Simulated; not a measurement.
# K2I2CrTl2F6, a composed functional: a self-consistent calculation at fixed positions

Program: an electronic-structure code (development build), plane waves with its own PAW datasets. The cell is a stack of two films. It was generated, and needn't be a real material.

## Input

Lengths are in Å, energies in eV and positions fractional. Keys for the starting density, mixing and convergence are left out.

```yaml
crystal:
  lattice:
    - [5.451374, 0.010136, 0.008647]
    - [2.734465, 4.724516, 9.9e-05]
    - [0.020973, -0.011832, 13.000021]
  atoms:
    - { symbol: K, position: [0.307889, 0.261322, 0.069572] }
    - { symbol: K, position: [0.983646, 0.901627, 0.346667] }
    - { symbol: I, position: [0.661462, 0.564229, 0.204114] }
    - { symbol: I, position: [0.313701, 0.258273, 0.48708] }
    - { symbol: Cr, position: [0.830855, 0.194829, 0.767894] }
    - { symbol: Tl, position: [0.156794, 0.547783, 0.864977] }
    - { symbol: Tl, position: [0.502227, 0.856077, 0.666522] }
    - { symbol: F, position: [0.685937, 0.477051, 0.849376] }
    - { symbol: F, position: [0.074301, 0.082751, 0.84559] }
    - { symbol: F, position: [0.9586, 0.935052, 0.676401] }
    - { symbol: F, position: [0.554039, 0.334561, 0.679994] }
    - { symbol: F, position: [0.943044, 0.33565, 0.681024] }
    - { symbol: F, position: [0.680754, 0.079807, 0.845572] }
kpoints:
  mp_grid: { grid: [4, 4, 2], shift: [0.5, 0.5, 0.0] }
magnetization:
  spin_polarized: false
scf:
  occupations: { method: fermi_dirac, width: 0.0201 }
  lower_state_search: "off"
hamiltonian:
  pseudopotentials: { kind: paw }
  xc: { exchange: r2scan, correlation: pbe }
total_charge: 2
basis:
  ecutwfc: 500
```

## Result

- Free energy: -49305.9893 eV per cell, -3792.7684 eV per atom (its zero depends on the PAW datasets)
- Energy extrapolated to zero smearing: -49305.9779 eV per cell
- Valence electrons: 132
- k-points at the start of the run: 16
- Spin: not polarised

Electrons near each atom are the smooth valence density's integral over a sphere (radii in Å: K 1.40, I 1.40, Cr 1.40, Tl 1.40, F 0.96). The spheres may overlap, only waves up to 11 Å⁻¹ are summed, and the values aren't ionic charges.

| Atom | Electrons |
|---|---|
| K 1 | 7.79 |
| K 2 | 7.78 |
| I 3 | 15.01 |
| I 4 | 14.92 |
| Cr 5 | 19.20 |
| Tl 6 | 11.10 |
| Tl 7 | 11.06 |
| F 8 | 6.82 |
| F 9 | 6.98 |
| F 10 | 6.79 |
| F 11 | 6.79 |
| F 12 | 6.83 |
| F 13 | 6.89 |

Long-wave Fourier components of the smooth valence density, as its integral over the cell times exp(-iG·r), in electrons:

| h k l | d, Å | Re | Im |
|---|---|---|---|
| 0 0 1 | 13.000 | -2.52 | 41.4 |
| 0 0 2 | 6.500 | -34.1 | 2.76 |
| 1 1 0 | 4.728 | 7.23 | -2.92 |
| 0 1 0 | 4.719 | -3.52 | -26.6 |
| 1 0 0 | 4.713 | -0.41 | 10.3 |
| 1 1 1 | 4.446 | 2.76 | 11.4 |
| 1 1 -1 | 4.441 | 10.9 | -18.3 |
| 0 1 -1 | 4.439 | -31.5 | -9.90 |
| 1 0 1 | 4.436 | -5.04 | 17.2 |
| 0 1 1 | 4.434 | 7.41 | 15.6 |
| 1 0 -1 | 4.426 | 12.0 | -1.99 |
| 0 0 3 | 4.333 | -16.5 | -7.31 |
| 1 1 2 | 3.827 | -49.0 | 29.9 |
| 0 1 -2 | 3.822 | -1.97 | -11.0 |

This state isn't known to be the ground state.
